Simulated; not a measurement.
# YOs2Si2, PBEsol with spin-orbit coupling: a self-consistent calculation at fixed positions

Program: an electronic-structure code (development build), plane waves with its own PAW datasets. The cell matches entry 1538234 of the Crystallography Open Database, at 1.010 times its volume per atom.

## Input

Lengths are in Å, energies in eV and positions fractional. Keys for the starting density, mixing and convergence are left out.

```yaml
crystal:
  lattice:
    - [-2.07435411, 2.07435411, 4.86099308]
    - [2.07435411, -2.07435411, 4.86099308]
    - [2.07435411, 2.07435411, -4.86099308]
  atoms:
    - { symbol: "Y", position: [0.0, 0.0, 0.0] }
    - { symbol: Os, position: [0.75, 0.25, 0.5], spin: 2, spin_axis: [0.36536, 0.36536, -0.85617] }
    - { symbol: Os, position: [0.25, 0.75, 0.5], spin: 2, spin_axis: [0.36536, 0.36536, -0.85617] }
    - { symbol: Si, position: [0.375, 0.375, 0.0] }
    - { symbol: Si, position: [0.625, 0.625, 0.0] }
kpoints:
  mp_grid: { grid: [5, 5, 6], shift: [0.5, 0.5, 0.0] }
magnetization:
  noncollinear: true
  spin_orbit: true
scf:
  occupations: { method: methfessel_paxton, width: 0.2441 }
hamiltonian:
  pseudopotentials: { kind: paw_fr }
  xc: pbesol
basis:
  ecutwfc: 420
```

## Result

- Free energy: -27601.9063 eV per cell, -5520.3813 eV per atom (its zero depends on the PAW datasets)
- Energy extrapolated to zero smearing: -27601.9068 eV per cell
- Valence electrons: 51
- k-points at the start of the run: 48
- Spin: spinor wavefunctions, with every site's spin moment under 0.01 μB

Electrons near each atom are the smooth valence density's integral over a sphere (radii in Å: Y 1.40, Os 1.40, Si 1.40). The spheres may overlap, only waves up to 11 Å⁻¹ are summed, and the values aren't ionic charges.

| Atom | Electrons |
|---|---|
| Y 1 | 8.87 |
| Os 2 | 15.12 |
| Os 3 | 15.12 |
| Si 4 | 4.09 |
| Si 5 | 4.09 |

Long-wave Fourier components of the smooth valence density, as its integral over the cell times exp(-iG·r), in electrons:

| h k l | d, Å | Re | Im |
|---|---|---|---|
| 1 1 -1 | 4.861 | -17.7 | 0.00 |
| 0 1 0 | 3.816 | 4.08 | 0.00 |
| 0 1 -1 | 3.816 | 4.08 | 0.00 |
| 1 0 0 | 3.816 | 4.08 | 0.00 |
| 1 0 -1 | 3.816 | 4.08 | 0.00 |
| 0 0 1 | 2.934 | -10.7 | 0.00 |
| 1 -1 0 | 2.934 | -10.7 | 0.00 |
| 1 2 -2 | 2.554 | 5.12 | 0.00 |
| 1 2 -1 | 2.554 | 5.12 | 0.00 |
| 2 1 -2 | 2.554 | 5.12 | 0.00 |
| 2 1 -1 | 2.554 | 5.12 | 0.00 |
| 0 2 -1 | 2.512 | 18.8 | 0.00 |
| 1 1 0 | 2.512 | 18.8 | 0.00 |
| 1 1 -2 | 2.512 | 18.8 | 0.00 |

This state isn't known to be the ground state.
